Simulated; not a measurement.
# Ca5Au5Bi5, r2SCAN: a self-consistent calculation at fixed positions

Program: an electronic-structure code (development build), plane waves with its own PAW datasets. The cell is a slab in vacuum. It was generated, and needn't be a real material.

## Input

Lengths are in Å, energies in eV and positions fractional. Keys for the starting density, mixing and convergence are left out.

```yaml
crystal:
  lattice:
    - [4.693832, 0.0, 0.0]
    - [-2.570909, 4.186396, 0.0]
    - [0.0, 0.0, 27.172237]
  atoms:
    - { symbol: Ca, position: [0.18926, 0.758089, 0.086447] }
    - { symbol: Ca, position: [0.560088, 0.459573, 0.224947] }
    - { symbol: Ca, position: [0.901338, 0.072099, 0.366651] }
    - { symbol: Ca, position: [0.304374, 0.750224, 0.508945] }
    - { symbol: Ca, position: [0.607803, 0.394553, 0.641685] }
    - { symbol: Au, position: [0.554906, 0.424099, 0.122724] }
    - { symbol: Au, position: [0.939169, 0.11965, 0.26276] }
    - { symbol: Au, position: [0.271523, 0.772704, 0.406703] }
    - { symbol: Au, position: [0.669543, 0.449799, 0.548081] }
    - { symbol: Au, position: [0.990047, 0.068892, 0.688589] }
    - { symbol: Bi, position: [0.587915, 0.508341, 0.016384] }
    - { symbol: Bi, position: [0.910371, 0.1377, 0.159518] }
    - { symbol: Bi, position: [0.289455, 0.752767, 0.293495] }
    - { symbol: Bi, position: [0.630115, 0.457553, 0.433663] }
    - { symbol: Bi, position: [0.955227, 0.025212, 0.574621] }
kpoints:
  mp_grid: { grid: [5, 4, 1], shift: [0.5, 0.5, 0.0] }
magnetization:
  spin_polarized: false
scf:
  occupations: { method: cold, width: 0.0533 }
  lower_state_search: "off"
hamiltonian:
  pseudopotentials: { kind: paw }
  xc: r2scan
basis:
  ecutwfc: 500
```

## Result

- Free energy: -136987.1597 eV per cell, -9132.4773 eV per atom (its zero depends on the PAW datasets)
- Energy extrapolated to zero smearing: -136987.1608 eV per cell
- Valence electrons: 220
- k-points at the start of the run: 10
- Spin: not polarised

Electrons near each atom are the smooth valence density's integral over a sphere (radii in Å: Ca 1.40, Au 1.40, Bi 1.40). The spheres may overlap, only waves up to 11 Å⁻¹ are summed, and the values aren't ionic charges.

| Atom | Electrons |
|---|---|
| Ca 1 | 8.51 |
| Ca 2 | 8.62 |
| Ca 3 | 8.56 |
| Ca 4 | 8.57 |
| Ca 5 | 8.54 |
| Au 6 | 18.04 |
| Au 7 | 18.08 |
| Au 8 | 18.05 |
| Au 9 | 18.14 |
| Au 10 | 17.83 |
| Bi 11 | 12.78 |
| Bi 12 | 13.00 |
| Bi 13 | 13.00 |
| Bi 14 | 13.00 |
| Bi 15 | 13.10 |

Long-wave Fourier components of the smooth valence density, as the integral over the cell of the density times exp(-iG·r), in electrons:

| h k l | d, Å | Re | Im |
|---|---|---|---|
| 0 0 1 | 27.172 | -49.6 | -60.9 |
| 0 0 2 | 13.586 | 7.27 | -43.8 |
| 0 0 3 | 9.057 | 5.57 | -3.31 |
| 0 0 4 | 6.793 | -7.67 | -1.60 |
| 0 0 5 | 5.434 | -5.56 | -3.31 |
| 0 0 6 | 4.529 | -19.4 | -7.28 |
| 0 1 0 | 4.186 | -9.56 | -9.55 |
| 1 -1 0 | 4.186 | 30.0 | -7.36 |
| 0 1 1 | 4.138 | -5.94 | -1.50 |
| 0 1 -1 | 4.138 | -18.1 | -15.6 |
| 1 -1 1 | 4.138 | 22.1 | 15.3 |
| 1 -1 -1 | 4.138 | -2.53 | -12.2 |
| 0 1 2 | 4.001 | -68.5 | 29.6 |
| 0 1 -2 | 4.001 | -5.74 | 12.0 |

This state isn't known to be the ground state.
